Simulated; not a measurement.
# Ca4Mn4As6, PBE: a self-consistent calculation at fixed positions

Program: an electronic-structure code (development build), plane waves with its own PAW datasets. The cell is disordered. It was generated, and needn't be a real material.

## Input

Lengths are in Å, energies in eV and positions fractional. Keys for the starting density, mixing and convergence are left out.

```yaml
crystal:
  lattice:
    - [7.9659, 0.338677, 0.319579]
    - [0.249671, 6.871305, -0.417431]
    - [-0.088551, -1.016762, 6.223582]
  atoms:
    - { symbol: Ca, position: [0.78216, 0.611449, 0.664176] }
    - { symbol: Ca, position: [0.903463, 0.252912, 0.22498] }
    - { symbol: Ca, position: [0.383589, 0.784876, 0.753137] }
    - { symbol: Ca, position: [0.251207, 0.023092, 0.374736] }
    - { symbol: Mn, position: [0.105182, 0.36277, 0.739404] }
    - { symbol: Mn, position: [0.581478, 0.031087, 0.120663] }
    - { symbol: Mn, position: [0.591215, 0.365273, 0.92685] }
    - { symbol: Mn, position: [0.815577, 0.718968, 0.187364] }
    - { symbol: As, position: [0.409163, 0.585267, 0.28119] }
    - { symbol: As, position: [0.52786, 0.323723, 0.494569] }
    - { symbol: As, position: [0.109251, 0.647825, 0.463458] }
    - { symbol: As, position: [0.147696, 0.67567, 0.064195] }
    - { symbol: As, position: [0.7023, 0.003824, 0.550401] }
    - { symbol: As, position: [0.975687, 0.97207, 0.781451] }
kpoints:
  mp_grid: { grid: [3, 3, 3], shift: [0.5, 0.0, 0.0] }
magnetization:
  spin_polarized: false
scf:
  occupations: { method: fermi_dirac }
  lower_state_search: "off"
hamiltonian:
  pseudopotentials: { kind: paw }
  xc: pbe
basis:
  ecutwfc: 420
```

## Result

- Free energy: -51991.2552 eV per cell, -3713.6611 eV per atom (its zero depends on the PAW datasets)
- Energy extrapolated to zero smearing: -51990.7918 eV per cell
- Valence electrons: 190
- k-points at the start of the run: 14
- Spin: not polarised

Electrons near each atom are the smooth valence density's integral over a sphere (radii in Å: Ca 1.40, Mn 1.40, As 1.40). The spheres may overlap, only waves up to 11 Å⁻¹ are summed, and the values aren't ionic charges.

| Atom | Electrons |
|---|---|
| Ca 1 | 8.54 |
| Ca 2 | 8.40 |
| Ca 3 | 8.46 |
| Ca 4 | 8.50 |
| Mn 5 | 13.97 |
| Mn 6 | 14.05 |
| Mn 7 | 13.97 |
| Mn 8 | 14.00 |
| As 9 | 13.99 |
| As 10 | 14.01 |
| As 11 | 14.05 |
| As 12 | 14.04 |
| As 13 | 13.91 |
| As 14 | 13.86 |

Long-wave Fourier components of the smooth valence density, as its integral over the cell times exp(-iG·r), in electrons:

| h k l | d, Å | Re | Im |
|---|---|---|---|
| 1 0 0 | 7.951 | -1.61 | 8.17 |
| 0 1 0 | 6.695 | -8.74 | 14.1 |
| 0 0 1 | 6.146 | -9.17 | -5.49 |
| 1 1 0 | 5.343 | 13.5 | 38.3 |
| 0 1 -1 | 5.135 | -15.6 | -0.30 |
| 1 0 1 | 4.951 | 1.03 | 19.4 |
| 1 -1 0 | 4.926 | -13.2 | -1.25 |
| 1 0 -1 | 4.779 | 1.91 | -10.2 |
| 1 1 -1 | 4.379 | -3.77 | -7.86 |
| 1 -1 1 | 4.251 | -7.61 | 8.99 |
| 0 1 1 | 4.095 | 13.7 | 7.14 |
| 2 0 0 | 3.975 | 12.3 | -27.1 |
| 1 1 1 | 3.757 | 12.3 | -3.26 |
| 2 1 0 | 3.549 | -25.6 | -21.0 |

This state isn't known to be the ground state.
